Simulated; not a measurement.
# In4S4, a composed functional: a self-consistent calculation at fixed positions

Program: an electronic-structure code (development build), plane waves with its own PAW datasets. The cell is a known structure type with other elements put in, at an estimated volume, with no exact symmetry. It was generated, and needn't be a real material.

## Input

Lengths are in Å, energies in eV and positions fractional. Keys for the starting density, mixing and convergence are left out.

```yaml
crystal:
  lattice:
    - [4.57686795, 0.00301669, -0.05340714]
    - [0.00722706, 10.83955053, -0.47708018]
    - [-0.04737174, -0.17662948, 4.05778558]
  atoms:
    - { symbol: In, position: [0.126682, 0.125506, 0.26574] }
    - { symbol: In, position: [0.878233, 0.887567, 0.757097] }
    - { symbol: In, position: [0.638586, 0.376223, 0.749608] }
    - { symbol: In, position: [0.373973, 0.625588, 0.260471] }
    - { symbol: S, position: [0.500815, 0.857562, 0.25695] }
    - { symbol: S, position: [0.500653, 0.141378, 0.76796] }
    - { symbol: S, position: [0.990054, 0.654864, 0.747878] }
    - { symbol: S, position: [0.001084, 0.350084, 0.240674] }
kpoints:
  mp_grid: { grid: [4, 2, 5], shift: [0.5, 0.0, 0.5] }
magnetization:
  spin_polarized: false
scf:
  occupations: { method: fermi_dirac, width: 0.0105 }
  lower_state_search: "off"
hamiltonian:
  pseudopotentials: { kind: paw }
  xc: { exchange: r2scan, correlation: pbesol }
basis:
  ecutwfc: 500
```

## Result

- Free energy: -26121.0010 eV per cell, -3265.1251 eV per atom (its zero depends on the PAW datasets)
- Energy extrapolated to zero smearing: -26121.0002 eV per cell
- Valence electrons: 76
- k-points at the start of the run: 20
- Spin: not polarised

Electrons near each atom are the smooth valence density's integral over a sphere (radii in Å: In 1.40, S 1.32). The spheres may overlap, only waves up to 11 Å⁻¹ are summed, and the values aren't ionic charges.

| Atom | Electrons |
|---|---|
| In 1 | 11.29 |
| In 2 | 11.25 |
| In 3 | 11.26 |
| In 4 | 11.23 |
| S 5 | 5.30 |
| S 6 | 5.30 |
| S 7 | 5.29 |
| S 8 | 5.33 |

Long-wave Fourier components of the smooth valence density, as its integral over the cell times exp(-iG·r), in electrons:

| h k l | d, Å | Re | Im |
|---|---|---|---|
| 0 1 0 | 10.809 | 1.19 | -0.50 |
| 0 2 0 | 5.404 | -3.39 | -0.05 |
| 1 0 0 | 4.576 | 0.70 | 0.58 |
| 1 -1 0 | 4.214 | 8.77 | 0.35 |
| 1 1 0 | 4.213 | 9.90 | -0.94 |
| 0 0 1 | 4.045 | -0.58 | 0.04 |
| 0 1 -1 | 3.902 | -0.01 | -0.73 |
| 0 1 1 | 3.684 | 0.38 | 0.33 |
| 0 3 0 | 3.603 | 1.95 | 0.73 |
| 1 -2 0 | 3.493 | 24.1 | 0.36 |
| 1 2 0 | 3.492 | -24.0 | 1.67 |
| 0 2 -1 | 3.383 | 20.7 | 0.03 |
| 0 2 1 | 3.111 | -19.9 | 2.67 |
| 1 0 -1 | 3.066 | 22.2 | 0.51 |

This state isn't known to be the ground state.
